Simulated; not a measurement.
# La2NiO4, PBE: a self-consistent calculation at fixed positions

Program: an electronic-structure code (development build), plane waves with its own PAW datasets. The cell matches entry 1533571 of the Crystallography Open Database, at 1.000 times its volume per atom.

## Input

Lengths are in Å, energies in eV and positions fractional. Keys for the starting density, mixing and convergence are left out.

```yaml
crystal:
  lattice:
    - [-1.94213316, 1.94213316, 6.37639469]
    - [1.94213316, -1.94213316, 6.37639469]
    - [1.94213316, 1.94213316, -6.37639469]
  atoms:
    - { symbol: La, position: [0.3618, 0.3618, 0.0] }
    - { symbol: La, position: [0.6382, 0.6382, 0.0] }
    - { symbol: Ni, position: [0.0, 0.0, 0.0] }
    - { symbol: O, position: [0.5, 0.0, 0.5] }
    - { symbol: O, position: [0.0, 0.5, 0.5] }
    - { symbol: O, position: [0.175, 0.175, 0.0] }
    - { symbol: O, position: [0.825, 0.825, 0.0] }
kpoints:
  mp_grid: { grid: [5, 5, 7], shift: [0.0, 0.0, 0.5] }
magnetization:
  spin_polarized: false
scf:
  occupations: { method: fermi_dirac }
  lower_state_search: "off"
hamiltonian:
  pseudopotentials: { kind: paw }
  xc: pbe
basis:
  ecutwfc: 420
```

## Result

- Free energy: -20617.6489 eV per cell, -2945.3784 eV per atom (its zero depends on the PAW datasets)
- Energy extrapolated to zero smearing: -20617.6067 eV per cell
- Valence electrons: 64
- k-points at the start of the run: 54
- Spin: not polarised

Electrons near each atom are the smooth valence density's integral over a sphere (radii in Å: La 1.40, Ni 1.38, O 0.95). The spheres may overlap, only waves up to 11 Å⁻¹ are summed, and the values aren't ionic charges.

| Atom | Electrons |
|---|---|
| La 1 | 8.17 |
| La 2 | 8.17 |
| Ni 3 | 18.26 |
| O 4 | 5.71 |
| O 5 | 5.71 |
| O 6 | 5.59 |
| O 7 | 5.59 |

Long-wave Fourier components of the smooth valence density, as its integral over the cell times exp(-iG·r), in electrons:

| h k l | d, Å | Re | Im |
|---|---|---|---|
| 1 1 -1 | 6.376 | 18.6 | 0.00 |
| 0 1 0 | 3.716 | 12.3 | 0.00 |
| 0 1 -1 | 3.716 | 12.3 | 0.00 |
| 1 0 0 | 3.716 | 12.3 | 0.00 |
| 1 0 -1 | 3.716 | 12.3 | 0.00 |
| 2 2 -2 | 3.188 | 12.0 | 0.00 |
| 1 2 -2 | 2.868 | 11.0 | 0.00 |
| 1 2 -1 | 2.868 | 11.0 | 0.00 |
| 2 1 -1 | 2.868 | 11.0 | 0.00 |
| 2 1 -2 | 2.868 | 11.0 | 0.00 |
| 0 0 1 | 2.747 | 19.9 | 0.00 |
| 1 -1 0 | 2.747 | 19.9 | 0.00 |
| 0 2 -1 | 2.522 | -1.21 | 0.00 |
| 1 1 0 | 2.522 | -1.21 | 0.00 |

This state isn't known to be the ground state.
